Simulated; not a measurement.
# As4Tm2Co2, PBE +U: a self-consistent calculation at fixed positions

Program: an electronic-structure code (development build), plane waves with its own PAW datasets. The cell is a known structure type with other elements put in, at an estimated volume. It was generated, and needn't be a real material.

## Input

Lengths are in Å, energies in eV and positions fractional. Keys for the starting density, mixing and convergence are left out.

```yaml
crystal:
  lattice:
    - [0.0, 5.867811, 0.0]
    - [5.867811, 0.0, 0.0]
    - [2.933906, 2.933906, -5.769497]
  atoms:
    - { symbol: As, position: [0.375, 0.389, 0.75] }
    - { symbol: As, position: [0.611, 0.125, 0.25] }
    - { symbol: As, position: [0.875, 0.861, 0.75] }
    - { symbol: As, position: [0.139, 0.625, 0.25] }
    - { symbol: Tm, position: [0.5, 0.5, 0.0] }
    - { symbol: Tm, position: [0.25, 0.75, 0.5] }
    - { symbol: Co, position: [0.0, 0.0, 0.0] }
    - { symbol: Co, position: [0.75, 0.25, 0.5] }
kpoints:
  mp_grid: { grid: [4, 4, 3], shift: [0.0, 0.0, 0.0] }
magnetization:
  spin_polarized: false
scf:
  occupations: { method: cold, width: 0.0164 }
hamiltonian:
  pseudopotentials: { kind: paw }
  xc: pbe
  hubbard:
    projectors: all-electron-ortho-atomic
    sites: [{ species: As, l: p, u_eff: 6.77 }]
basis:
  ecutwfc: 420
```

## Result

- Free energy: -55476.2758 eV per cell, -6934.5345 eV per atom (its zero depends on the PAW datasets)
- Energy extrapolated to zero smearing: -55476.2758 eV per cell
- Valence electrons: 140
- k-points at the start of the run: 17
- Spin: not polarised

Electrons near each atom are the smooth valence density's integral over a sphere (radii in Å: As 1.40, Tm 1.40, Co 1.39). The spheres may overlap, only waves up to 11 Å⁻¹ are summed, and the values aren't ionic charges.

| Atom | Electrons |
|---|---|
| As 1 | 14.35 |
| As 2 | 14.35 |
| As 3 | 14.35 |
| As 4 | 14.35 |
| Tm 5 | 21.26 |
| Tm 6 | 21.26 |
| Co 7 | 16.13 |
| Co 8 | 16.13 |

Eigenvalues of the Hubbard occupation matrices (for one spin):

- As 1 4p: 0.50 0.61 0.77
- As 2 4p: 0.50 0.61 0.77
- As 3 4p: 0.50 0.61 0.77
- As 4 4p: 0.50 0.61 0.77

Long-wave Fourier components of the smooth valence density, as its integral over the cell times exp(-iG·r), in electrons:

| h k l | d, Å | Re | Im |
|---|---|---|---|
| 0 1 1 | 5.230 | -6.20 | -6.20 |
| 1 0 1 | 5.230 | -6.20 | 6.20 |
| 0 1 0 | 5.230 | -6.20 | 6.20 |
| 1 0 0 | 5.230 | -6.20 | -6.20 |
| 1 1 2 | 3.369 | 59.8 | -43.4 |
| 1 1 0 | 3.369 | 59.8 | 43.4 |
| 1 -1 1 | 3.369 | 59.8 | 43.4 |
| 1 -1 -1 | 3.369 | 59.8 | -43.4 |
| 0 1 2 | 3.217 | -2.24 | 2.24 |
| 1 0 2 | 3.217 | -2.24 | -2.24 |
| 0 1 -1 | 3.217 | -2.24 | -2.24 |
| 1 0 -1 | 3.217 | -2.24 | 2.24 |
| 0 2 1 | 2.934 | 16.4 | 0.00 |
| 2 0 1 | 2.934 | 16.4 | 0.00 |

This state isn't known to be the ground state.
